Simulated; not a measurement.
# Mg4O4H4F4, PBE: a self-consistent calculation at fixed positions

Program: an electronic-structure code (development build), plane waves with its own PAW datasets. The cell is strained, with displaced atoms. It was generated, and needn't be a real material.

## Input

Lengths are in Å, energies in eV and positions fractional. Keys for the starting density, mixing and convergence are left out.

```yaml
crystal:
  lattice:
    - [9.844172, 0.006456, -0.08237]
    - [0.001958, 3.08805, 0.014409]
    - [-0.038022, 0.021931, 4.570756]
  atoms:
    - { symbol: Mg, position: [0.136973, 0.765647, 0.517478] }
    - { symbol: Mg, position: [0.366692, 0.231365, 0.998486] }
    - { symbol: Mg, position: [0.633919, 0.779311, 0.01869] }
    - { symbol: Mg, position: [0.866997, 0.264701, 0.495371] }
    - { symbol: O, position: [0.454219, 0.738392, 0.773249] }
    - { symbol: O, position: [0.04877, 0.289076, 0.277002] }
    - { symbol: O, position: [0.941683, 0.753977, 0.704274] }
    - { symbol: O, position: [0.546552, 0.303697, 0.212319] }
    - { symbol: H, position: [0.929441, 0.746884, 0.938663] }
    - { symbol: H, position: [0.585465, 0.251766, 0.409302] }
    - { symbol: H, position: [0.436242, 0.716165, 0.580064] }
    - { symbol: H, position: [0.059894, 0.271694, 0.082443] }
    - { symbol: F, position: [0.203388, 0.257678, 0.751106] }
    - { symbol: F, position: [0.288844, 0.73546, 0.258372] }
    - { symbol: F, position: [0.717892, 0.259134, 0.767206] }
    - { symbol: F, position: [0.803108, 0.748363, 0.22835] }
kpoints:
  mp_grid: { grid: [2, 6, 4], shift: [0.0, 0.0, 0.0] }
magnetization:
  spin_polarized: false
scf:
  occupations: { method: fermi_dirac, width: 0.035 }
  lower_state_search: "off"
hamiltonian:
  pseudopotentials: { kind: paw }
  xc: pbe
basis:
  ecutwfc: 420
```

## Result

- Free energy: -13278.1808 eV per cell, -829.8863 eV per atom (its zero depends on the PAW datasets)
- Energy extrapolated to zero smearing: -13278.1808 eV per cell
- Valence electrons: 96
- k-points at the start of the run: 28
- Spin: not polarised

Electrons near each atom are the smooth valence density's integral over a sphere (radii in Å: Mg 1.40, O 0.95, H 0.66, F 0.96). The spheres may overlap, only waves up to 11 Å⁻¹ are summed, and the values aren't ionic charges.

| Atom | Electrons |
|---|---|
| Mg 1 | 9.91 |
| Mg 2 | 9.77 |
| Mg 3 | 9.98 |
| Mg 4 | 10.08 |
| O 5 | 6.00 |
| O 6 | 6.00 |
| O 7 | 5.87 |
| O 8 | 5.95 |
| H 9 | 0.81 |
| H 10 | 1.01 |
| H 11 | 1.25 |
| H 12 | 1.25 |
| F 13 | 6.80 |
| F 14 | 6.78 |
| F 15 | 6.77 |
| F 16 | 6.79 |

Long-wave Fourier components of the smooth valence density, as its integral over the cell times exp(-iG·r), in electrons:

| h k l | d, Å | Re | Im |
|---|---|---|---|
| 1 0 0 | 9.843 | 0.99 | 0.38 |
| 2 0 0 | 4.922 | -6.18 | 1.43 |
| 0 0 1 | 4.570 | 0.91 | -0.33 |
| 1 0 -1 | 4.172 | -24.0 | 1.14 |
| 1 0 1 | 4.119 | -22.2 | 2.28 |
| 2 0 -1 | 3.377 | -0.51 | 0.34 |
| 2 0 1 | 3.321 | -1.01 | -1.47 |
| 3 0 0 | 3.281 | -3.29 | 1.05 |
| 0 1 0 | 3.088 | -2.09 | 0.28 |
| 1 1 0 | 2.947 | -0.45 | -0.54 |
| 1 -1 0 | 2.945 | -0.49 | 0.15 |
| 3 0 -1 | 2.687 | 17.5 | 0.49 |
| 3 0 1 | 2.644 | 22.4 | -3.89 |
| 2 1 0 | 2.617 | 3.60 | -0.39 |

This state isn't known to be the ground state.
